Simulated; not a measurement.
# NiO2H, r2SCAN: a self-consistent calculation at fixed positions

Program: an electronic-structure code (development build), plane waves with its own PAW datasets. The cell is a known structure type with other elements put in, at an estimated volume. It was generated, and needn't be a real material.

## Input

Lengths are in Å, energies in eV and positions fractional. Keys for the starting density, mixing and convergence are left out.

```yaml
crystal:
  lattice:
    - [2.860672, 0.0, 0.0]
    - [-1.430336, 2.477418, 0.0]
    - [-1.430336, 0.825806, 4.461736]
  atoms:
    - { symbol: Ni, position: [0.0, 0.0, 0.0] }
    - { symbol: O, position: [0.4051, 0.5949, 0.2153] }
    - { symbol: O, position: [0.5949, 0.4051, 0.7847] }
    - { symbol: H, position: [0.5, 0.5, 0.5] }
kpoints:
  mp_grid: { grid: [7, 7, 4], shift: [0.0, 0.0, 0.0] }
magnetization:
  spin_polarized: false
scf:
  occupations: { method: fermi_dirac }
  lower_state_search: "off"
hamiltonian:
  pseudopotentials: { kind: paw }
  xc: r2scan
basis:
  ecutwfc: 500
```

## Result

- Free energy: -6996.8557 eV per cell, -1749.2139 eV per atom (its zero depends on the PAW datasets)
- Energy extrapolated to zero smearing: -6996.8092 eV per cell
- Valence electrons: 31
- k-points at the start of the run: 60
- Spin: not polarised

Electrons near each atom are the smooth valence density's integral over a sphere (radii in Å: Ni 1.38, O 0.95, H 0.66). The spheres may overlap, only waves up to 11 Å⁻¹ are summed, and the values aren't ionic charges.

| Atom | Electrons |
|---|---|
| Ni 1 | 18.73 |
| O 2 | 5.77 |
| O 3 | 5.77 |
| H 4 | 0.70 |

Long-wave Fourier components of the smooth valence density, as its integral over the cell times exp(-iG·r), in electrons:

| h k l | d, Å | Re | Im |
|---|---|---|---|
| 0 0 1 | 4.462 | 17.0 | 0.00 |
| 0 1 0 | 2.436 | 5.38 | 0.00 |
| 1 0 0 | 2.436 | 5.38 | 0.00 |
| 1 -1 -1 | 2.436 | 5.38 | 0.00 |
| 0 1 1 | 2.323 | 14.7 | 0.00 |
| 1 0 -1 | 2.323 | 14.7 | 0.00 |
| 1 -1 0 | 2.323 | 14.7 | 0.00 |
| 0 0 2 | 2.231 | 5.43 | 0.00 |
| 0 1 -1 | 1.991 | 6.38 | 0.00 |
| 1 0 1 | 1.991 | 6.38 | 0.00 |
| 1 -1 -2 | 1.991 | 6.38 | 0.00 |
| 0 1 2 | 1.818 | 14.5 | 0.00 |
| 1 0 -2 | 1.818 | 14.5 | 0.00 |
| 1 -1 1 | 1.818 | 14.5 | 0.00 |

This state isn't known to be the ground state.
